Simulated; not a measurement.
# C4B2N2, r2SCAN: a self-consistent calculation at fixed positions

Program: an electronic-structure code (development build), plane waves with its own PAW datasets. The cell is a known structure type with other elements put in, then strained and with its atoms displaced. It was generated, and needn't be a real material.

## Input

Lengths are in Å, energies in eV and positions fractional. Keys for the starting density, mixing and convergence are left out.

```yaml
crystal:
  lattice:
    - [3.536961, -0.00178, 0.012915]
    - [-0.001803, 3.568859, -0.007259]
    - [0.012912, -0.007166, 3.512665]
  atoms:
    - { symbol: C, position: [0.545508, 0.251199, 0.250018] }
    - { symbol: C, position: [0.471652, 0.744671, 0.719387] }
    - { symbol: B, position: [0.000285, 0.801237, 0.28565] }
    - { symbol: B, position: [0.012765, 0.225008, 0.685493] }
    - { symbol: "N", position: [0.288402, 0.033831, 0.035104] }
    - { symbol: "N", position: [0.759019, 0.00394, 0.520666] }
    - { symbol: C, position: [0.763559, 0.534171, 0.97706] }
    - { symbol: C, position: [0.243125, 0.512661, 0.50533] }
kpoints:
  mp_grid: { grid: [5, 5, 5], shift: [0.0, 0.0, 0.0] }
magnetization:
  spin_polarized: false
scf:
  occupations: { method: gaussian, width: 0.2463 }
  lower_state_search: "off"
hamiltonian:
  pseudopotentials: { kind: paw }
  xc: r2scan
basis:
  ecutwfc: 500
```

## Result

- Free energy: -2085.4889 eV per cell, -260.6861 eV per atom (its zero depends on the PAW datasets)
- Energy extrapolated to zero smearing: -2085.4889 eV per cell
- Valence electrons: 32
- k-points at the start of the run: 63
- Spin: not polarised

Electrons near each atom are the smooth valence density's integral over a sphere (radii in Å: C 1.06, B 1.15, N 1.02). The spheres may overlap, only waves up to 11 Å⁻¹ are summed, and the values aren't ionic charges.

| Atom | Electrons |
|---|---|
| C 1 | 4.71 |
| C 2 | 4.69 |
| B 3 | 4.74 |
| B 4 | 4.77 |
| N 5 | 5.49 |
| N 6 | 5.91 |
| C 7 | 4.46 |
| C 8 | 4.98 |

Long-wave Fourier components of the smooth valence density, as the integral over the cell of the density times exp(-iG·r), in electrons:

| h k l | d, Å | Re | Im |
|---|---|---|---|
| 0 1 0 | 3.569 | 2.34 | -0.13 |
| 1 0 0 | 3.537 | -1.83 | 0.20 |
| 0 0 1 | 3.513 | -1.51 | 0.00 |
| 1 -1 0 | 2.513 | -0.18 | 0.15 |
| 1 1 0 | 2.511 | -0.27 | 0.38 |
| 0 1 -1 | 2.509 | 1.55 | 0.45 |
| 1 0 1 | 2.502 | -1.36 | -1.35 |
| 0 1 1 | 2.498 | -1.78 | -1.23 |
| 1 0 -1 | 2.483 | -0.70 | -1.56 |
| 1 -1 1 | 2.052 | -4.21 | -7.45 |
| 1 1 1 | 2.045 | 1.34 | -6.70 |
| 1 1 -1 | 2.040 | -4.74 | -6.49 |
| 1 -1 -1 | 2.036 | 4.44 | -7.57 |
| 0 2 0 | 1.784 | 2.60 | -1.29 |

This state isn't known to be the ground state.
